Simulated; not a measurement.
# CoB6Zn3Y3, PBE: a self-consistent calculation at fixed positions

Program: an electronic-structure code (development build), plane waves with its own PAW datasets. The cell is a stack of two films. It was generated, and needn't be a real material.

## Input

Lengths are in Å, energies in eV and positions fractional. Keys for the starting density, mixing and convergence are left out.

```yaml
crystal:
  lattice:
    - [3.515612, -0.079846, -0.055035]
    - [-0.096111, 4.358712, 0.011082]
    - [-0.187773, 0.031412, 12.222189]
  atoms:
    - { symbol: Co, position: [0.577521, 0.757658, 0.228455] }
    - { symbol: B, position: [0.755189, 0.26641, 0.093929] }
    - { symbol: B, position: [0.077875, 0.969733, 0.102051] }
    - { symbol: B, position: [0.358092, 0.261174, 0.096765] }
    - { symbol: B, position: [0.065717, 0.573343, 0.094633] }
    - { symbol: B, position: [0.048411, 0.272078, 0.024819] }
    - { symbol: B, position: [0.041081, 0.262193, 0.179149] }
    - { symbol: Zn, position: [0.650728, 0.993229, 0.419911] }
    - { symbol: Zn, position: [0.646525, 0.494956, 0.6502] }
    - { symbol: Zn, position: [0.654841, 0.988578, 0.862521] }
    - { symbol: "Y", position: [0.144207, 0.511827, 0.405687] }
    - { symbol: "Y", position: [0.149156, 0.0075, 0.636522] }
    - { symbol: "Y", position: [0.136069, 0.49569, 0.864379] }
kpoints:
  mp_grid: { grid: [5, 4, 2], shift: [0.0, 0.5, 0.0] }
magnetization:
  spin_polarized: false
scf:
  occupations: { method: fermi_dirac }
  lower_state_search: "off"
hamiltonian:
  pseudopotentials: { kind: paw }
  xc: pbe
basis:
  ecutwfc: 420
```

## Result

- Free energy: -27554.0086 eV per cell, -2119.5391 eV per atom (its zero depends on the PAW datasets)
- Energy extrapolated to zero smearing: -27553.8463 eV per cell
- Valence electrons: 104
- k-points at the start of the run: 20
- Spin: not polarised

Electrons near each atom are the smooth valence density's integral over a sphere (radii in Å: Co 1.39, B 1.15, Zn 1.40, Y 1.40). The spheres may overlap, only waves up to 11 Å⁻¹ are summed, and the values aren't ionic charges.

| Atom | Electrons |
|---|---|
| Co 1 | 16.24 |
| B 2 | 4.81 |
| B 3 | 3.79 |
| B 4 | 4.76 |
| B 5 | 3.67 |
| B 6 | 4.69 |
| B 7 | 4.02 |
| Zn 8 | 11.41 |
| Zn 9 | 11.39 |
| Zn 10 | 11.32 |
| Y 11 | 8.95 |
| Y 12 | 8.98 |
| Y 13 | 9.14 |

Long-wave Fourier components of the smooth valence density, as its integral over the cell times exp(-iG·r), in electrons:

| h k l | d, Å | Re | Im |
|---|---|---|---|
| 0 0 1 | 12.218 | -2.35 | -3.49 |
| 0 0 2 | 6.109 | -9.20 | 1.45 |
| 0 1 0 | 4.355 | 2.58 | 8.08 |
| 0 1 1 | 4.108 | 10.6 | -5.34 |
| 0 1 -1 | 4.097 | -11.4 | -1.79 |
| 0 0 3 | 4.073 | -5.82 | 3.90 |
| 0 1 2 | 3.553 | 0.32 | -6.78 |
| 0 1 -2 | 3.539 | 5.64 | -21.9 |
| 1 0 0 | 3.512 | -11.1 | 12.0 |
| 1 0 -1 | 3.403 | 2.56 | -9.21 |
| 1 0 1 | 3.348 | 5.64 | 4.27 |
| 1 0 -2 | 3.086 | 14.5 | -5.41 |
| 0 0 4 | 3.054 | -25.4 | 16.8 |
| 1 0 2 | 3.005 | 9.44 | -6.82 |

This state isn't known to be the ground state.
